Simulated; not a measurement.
# Au7K4Sb2, PBE: a self-consistent calculation at fixed positions

Program: an electronic-structure code (development build), plane waves with its own PAW datasets. The cell is a known structure type with other elements put in, then strained and with its atoms displaced. It was generated, and needn't be a real material.

## Input

Lengths are in Å, energies in eV and positions fractional. Keys for the starting density, mixing and convergence are left out.

```yaml
crystal:
  lattice:
    - [6.545586, 0.159892, 0.085528]
    - [-3.134323, 5.300062, -0.208694]
    - [0.03181, -3.864728, 9.368139]
  atoms:
    - { symbol: Au, position: [0.009059, 0.996969, 0.008013] }
    - { symbol: K, position: [0.216837, 0.367339, 0.557356] }
    - { symbol: K, position: [0.833094, 0.675724, 0.455096] }
    - { symbol: Au, position: [0.767225, 0.986296, 0.758371] }
    - { symbol: Au, position: [0.788533, 0.589115, 0.75857] }
    - { symbol: Au, position: [0.214486, 0.984131, 0.756331] }
    - { symbol: Au, position: [0.224088, 0.035568, 0.247208] }
    - { symbol: Au, position: [0.776593, 0.991828, 0.209437] }
    - { symbol: Au, position: [0.231081, 0.470052, 0.238263] }
    - { symbol: Sb, position: [0.493818, 0.938813, 0.36764] }
    - { symbol: Sb, position: [0.563869, 0.085618, 0.63402] }
    - { symbol: K, position: [0.320155, 0.628048, 0.946021] }
    - { symbol: K, position: [0.665553, 0.346323, 0.035592] }
kpoints:
  mp_grid: { grid: [3, 4, 2], shift: [0.5, 0.5, 0.5] }
magnetization:
  spin_polarized: false
scf:
  occupations: { method: fermi_dirac }
  lower_state_search: "off"
hamiltonian:
  pseudopotentials: { kind: paw }
  xc: pbe
basis:
  ecutwfc: 420
```

## Result

- Free energy: -111165.4460 eV per cell, -8551.1882 eV per atom (its zero depends on the PAW datasets)
- Energy extrapolated to zero smearing: -111165.3659 eV per cell
- Valence electrons: 199
- k-points at the start of the run: 12
- Spin: not polarised

Electrons near each atom are the smooth valence density's integral over a sphere (radii in Å: Au 1.40, K 1.40, Sb 1.40). The spheres may overlap, only waves up to 11 Å⁻¹ are summed, and the values aren't ionic charges.

| Atom | Electrons |
|---|---|
| Au 1 | 18.02 |
| K 2 | 7.87 |
| K 3 | 7.87 |
| Au 4 | 18.19 |
| Au 5 | 18.13 |
| Au 6 | 17.97 |
| Au 7 | 17.96 |
| Au 8 | 18.05 |
| Au 9 | 18.08 |
| Sb 10 | 13.74 |
| Sb 11 | 13.82 |
| K 12 | 7.86 |
| K 13 | 7.86 |

Long-wave Fourier components of the smooth valence density, as its integral over the cell times exp(-iG·r), in electrons:

| h k l | d, Å | Re | Im |
|---|---|---|---|
| 0 0 1 | 9.242 | 8.24 | 1.29 |
| 1 0 0 | 5.589 | 7.18 | 2.30 |
| 0 1 -1 | 5.331 | 12.8 | -0.13 |
| 1 -1 0 | 5.302 | 15.6 | 2.64 |
| 1 0 -1 | 5.298 | 50.8 | -0.86 |
| 1 -1 1 | 5.179 | 49.1 | 0.07 |
| 0 1 0 | 4.904 | 54.2 | 4.67 |
| 0 0 2 | 4.621 | -54.9 | -6.86 |
| 1 0 1 | 4.393 | -6.28 | 1.44 |
| 0 1 -2 | 4.377 | -7.27 | 0.29 |
| 1 -1 -1 | 4.178 | -7.49 | 2.97 |
| 1 -1 2 | 4.003 | 4.23 | -4.46 |
| 1 0 -2 | 3.995 | -5.13 | 3.53 |
| 0 1 1 | 3.743 | -3.62 | -0.02 |

This state isn't known to be the ground state.
